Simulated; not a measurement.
# Li3SmBi2, r2SCAN: a self-consistent calculation at fixed positions

Program: an electronic-structure code (development build), plane waves with its own PAW datasets. The cell is a known structure type with other elements put in, then strained and with its atoms displaced. It was generated, and needn't be a real material.

## Input

Lengths are in Å, energies in eV and positions fractional. Keys for the starting density, mixing and convergence are left out.

```yaml
crystal:
  lattice:
    - [2.307862, 3.95713, -0.123878]
    - [-2.493256, 4.064167, 0.149387]
    - [-0.435321, 0.023461, 7.579908]
  atoms:
    - { symbol: Li, position: [0.352627, 0.254667, 0.632229] }
    - { symbol: Li, position: [0.600673, 0.662539, 0.296172] }
    - { symbol: Li, position: [0.861604, 0.025096, 0.495042] }
    - { symbol: Sm, position: [0.004118, 0.9865, 0.963357] }
    - { symbol: Bi, position: [0.307281, 0.40234, 0.283487] }
    - { symbol: Bi, position: [0.672193, 0.648725, 0.719482] }
kpoints:
  mp_grid: { grid: [5, 4, 3], shift: [0.0, 0.5, 0.0] }
magnetization:
  spin_polarized: false
scf:
  occupations: { method: fermi_dirac, width: 0.042 }
  lower_state_search: standard
hamiltonian:
  pseudopotentials: { kind: paw }
  xc: r2scan
basis:
  ecutwfc: 500
```

## Result

- Free energy: -33693.8083 eV per cell, -5615.6347 eV per atom (its zero depends on the PAW datasets)
- Energy extrapolated to zero smearing: -33693.7873 eV per cell
- Valence electrons: 55
- k-points at the start of the run: 30
- Spin: not polarised

Electrons near each atom are the smooth valence density's integral over a sphere (radii in Å: Li 1.40, Sm 1.40, Bi 1.40). The spheres may overlap, only waves up to 11 Å⁻¹ are summed, and the values aren't ionic charges.

| Atom | Electrons |
|---|---|
| Li 1 | 2.87 |
| Li 2 | 3.03 |
| Li 3 | 2.64 |
| Sm 4 | 13.60 |
| Bi 5 | 13.09 |
| Bi 6 | 13.05 |

Long-wave Fourier components of the smooth valence density, as its integral over the cell times exp(-iG·r), in electrons:

| h k l | d, Å | Re | Im |
|---|---|---|---|
| 0 0 1 | 7.543 | 3.14 | 2.57 |
| 0 1 0 | 4.185 | -3.02 | 2.70 |
| 1 0 0 | 4.023 | 0.71 | 0.34 |
| 1 1 0 | 4.008 | 3.56 | 1.94 |
| 0 1 1 | 3.827 | 0.84 | 7.33 |
| 0 0 2 | 3.772 | -8.76 | 4.19 |
| 1 0 -1 | 3.698 | 26.5 | -2.67 |
| 1 1 1 | 3.543 | 24.8 | -1.81 |
| 1 1 -1 | 3.535 | -3.61 | -0.84 |
| 0 1 -1 | 3.512 | 20.2 | -3.46 |
| 1 0 1 | 3.418 | -2.82 | 0.99 |
| 0 1 2 | 2.954 | 21.5 | 0.07 |
| 1 0 -2 | 2.891 | 12.3 | -3.65 |
| 1 1 2 | 2.750 | 9.68 | 7.99 |

This state isn't known to be the ground state.
